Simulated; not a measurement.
# BSc3, a composed functional: a self-consistent calculation at fixed positions

Program: an electronic-structure code (development build), plane waves with its own PAW datasets. The cell is a crystal's, with a point defect. It was generated, and needn't be a real material.

## Input

Lengths are in Å, energies in eV and positions fractional. Keys for the starting density, mixing and convergence are left out.

```yaml
crystal:
  lattice:
    - [4.681981, 0.14294, 0.212297]
    - [0.14294, 4.775927, 0.021521]
    - [0.212297, 0.021521, 4.554663]
  atoms:
    - { symbol: B, position: [0.480035, 0.491958, 0.507185] }
    - { symbol: Sc, position: [0.984546, 0.512904, 0.528023] }
    - { symbol: Sc, position: [0.494391, 0.981255, 0.50233] }
    - { symbol: Sc, position: [0.495951, 0.499674, 0.000732] }
kpoints:
  mp_grid: { grid: [4, 4, 4], shift: [0.0, 0.0, 0.0] }
magnetization:
  spin_polarized: false
scf:
  occupations: { method: fermi_dirac }
  lower_state_search: "off"
hamiltonian:
  pseudopotentials: { kind: paw }
  xc: { exchange: r2scan, correlation: pbe }
basis:
  ecutwfc: 500
```

## Result

- Free energy: -6576.8584 eV per cell, -1644.2146 eV per atom (its zero depends on the PAW datasets)
- Energy extrapolated to zero smearing: -6576.7771 eV per cell
- Valence electrons: 36
- k-points at the start of the run: 36
- Spin: not polarised

Electrons near each atom are the smooth valence density's integral over a sphere (radii in Å: B 1.15, Sc 1.40). The spheres may overlap, only waves up to 11 Å⁻¹ are summed, and the values aren't ionic charges.

| Atom | Electrons |
|---|---|
| B 1 | 3.00 |
| Sc 2 | 9.49 |
| Sc 3 | 9.43 |
| Sc 4 | 9.55 |

Long-wave Fourier components of the smooth valence density, as its integral over the cell times exp(-iG·r), in electrons:

| h k l | d, Å | Re | Im |
|---|---|---|---|
| 0 1 0 | 4.769 | -10.9 | 1.57 |
| 1 0 0 | 4.661 | -10.7 | 0.01 |
| 0 0 1 | 4.540 | -10.4 | 1.65 |
| 1 1 0 | 3.438 | -4.91 | -0.64 |
| 1 0 1 | 3.412 | -4.95 | 0.68 |
| 0 1 1 | 3.297 | -4.99 | -2.36 |
| 0 1 -1 | 3.280 | -4.68 | -0.12 |
| 1 -1 0 | 3.238 | -4.53 | -0.28 |
| 1 0 -1 | 3.113 | -4.31 | -1.25 |
| 1 1 1 | 2.840 | 16.3 | -0.16 |
| 1 -1 1 | 2.714 | 15.9 | -0.46 |
| 1 1 -1 | 2.652 | 15.5 | 1.96 |
| 1 -1 -1 | 2.564 | 15.1 | 1.52 |
| 0 2 0 | 2.385 | 15.9 | 0.38 |

This state isn't known to be the ground state.
